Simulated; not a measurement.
# Co3Ba3O6, a composed functional +U: a self-consistent calculation at fixed positions

Program: an electronic-structure code (development build), plane waves with its own PAW datasets. The cell matches entry 2310969 of the Crystallography Open Database, at 1.012 times its volume per atom.

## Input

Lengths are in Å, energies in eV and positions fractional. Keys for the starting density, mixing and convergence are left out.

```yaml
crystal:
  lattice:
    - [5.87415184, 0.0, 0.0]
    - [-2.93707592, 5.08716612, 0.0]
    - [0.0, 0.0, 6.75778494]
  atoms:
    - { symbol: Co, position: [0.5, 0.0, 0.3333] }
    - { symbol: Co, position: [0.0, 0.5, 0.66663] }
    - { symbol: Co, position: [0.5, 0.5, 0.99997] }
    - { symbol: Ba, position: [0.65, 0.0, 0.8333] }
    - { symbol: Ba, position: [0.0, 0.65, 0.16663] }
    - { symbol: Ba, position: [0.35, 0.35, 0.49997] }
    - { symbol: O, position: [0.41, 0.19, 0.15] }
    - { symbol: O, position: [0.81, 0.22, 0.48333] }
    - { symbol: O, position: [0.78, 0.59, 0.81667] }
    - { symbol: O, position: [0.19, 0.41, 0.85] }
    - { symbol: O, position: [0.22, 0.81, 0.51667] }
    - { symbol: O, position: [0.59, 0.78, 0.18333] }
kpoints:
  mp_grid: { grid: [4, 4, 3], shift: [0.0, 0.0, 0.5] }
magnetization:
  spin_polarized: true
scf:
  occupations: { method: cold, width: 0.0373 }
hamiltonian:
  pseudopotentials: { kind: paw }
  xc: { exchange: pbe, correlation: none }
  hubbard:
    projectors: all-electron-ortho-atomic
    sites: [{ species: Co, l: d, u_eff: 6.2 }]
basis:
  ecutwfc: 420
```

## Result

- Free energy: -36232.6091 eV per cell, -3019.3841 eV per atom (its zero depends on the PAW datasets)
- Energy extrapolated to zero smearing: -36232.6091 eV per cell
- Valence electrons: 117
- k-points at the start of the run: 26 (the crystal's symmetry wasn't imposed)
- Spin: collinear
- Total spin moment of the cell: about -3.0 μB

Electrons near each atom are the smooth valence density's integral over a sphere (radii in Å: Co 1.39, Ba 1.40, O 0.95). The spheres may overlap, only waves up to 11 Å⁻¹ are summed, and the values aren't ionic charges. The spin moments are the program's own, from other spheres that don't overlap.

| Atom | Electrons | Spin moment, μB |
|---|---|---|
| Co 1 | 17.23 | -2.40 |
| Co 2 | 17.23 | -2.40 |
| Co 3 | 17.24 | 2.38 |
| Ba 4 | 7.41 | 0.00 |
| Ba 5 | 7.41 | 0.00 |
| Ba 6 | 7.41 | -0.01 |
| O 7 | 5.71 | 0.00 |
| O 8 | 5.71 | -0.07 |
| O 9 | 5.71 | -0.01 |
| O 10 | 5.71 | 0.01 |
| O 11 | 5.71 | -0.07 |
| O 12 | 5.71 | -0.01 |

Long-wave Fourier components of the smooth valence density, as the integral over the cell of the density times exp(-iG·r), in electrons:

| h k l | d, Å | Re | Im |
|---|---|---|---|
| 0 1 0 | 5.087 | -19.3 | 0.00 |
| 1 0 0 | 5.087 | -19.3 | 0.00 |
| 1 -1 0 | 5.087 | -19.3 | 0.00 |
| 0 1 1 | 4.064 | -12.6 | -21.7 |
| 0 1 -1 | 4.064 | -18.8 | 32.6 |
| 1 0 1 | 4.064 | -18.8 | 32.6 |
| 1 0 -1 | 4.064 | -12.6 | -21.7 |
| 1 -1 1 | 4.064 | 25.1 | 0.00 |
| 1 -1 -1 | 4.064 | 37.7 | -0.01 |
| 1 1 0 | 2.937 | -21.8 | 5.51 |
| 1 -2 0 | 2.937 | -21.8 | 5.51 |
| 2 -1 0 | 2.937 | -21.8 | -5.51 |
| 0 1 2 | 2.815 | -5.80 | 10.0 |
| 0 1 -2 | 2.815 | -13.2 | -22.8 |

This state isn't known to be the ground state.
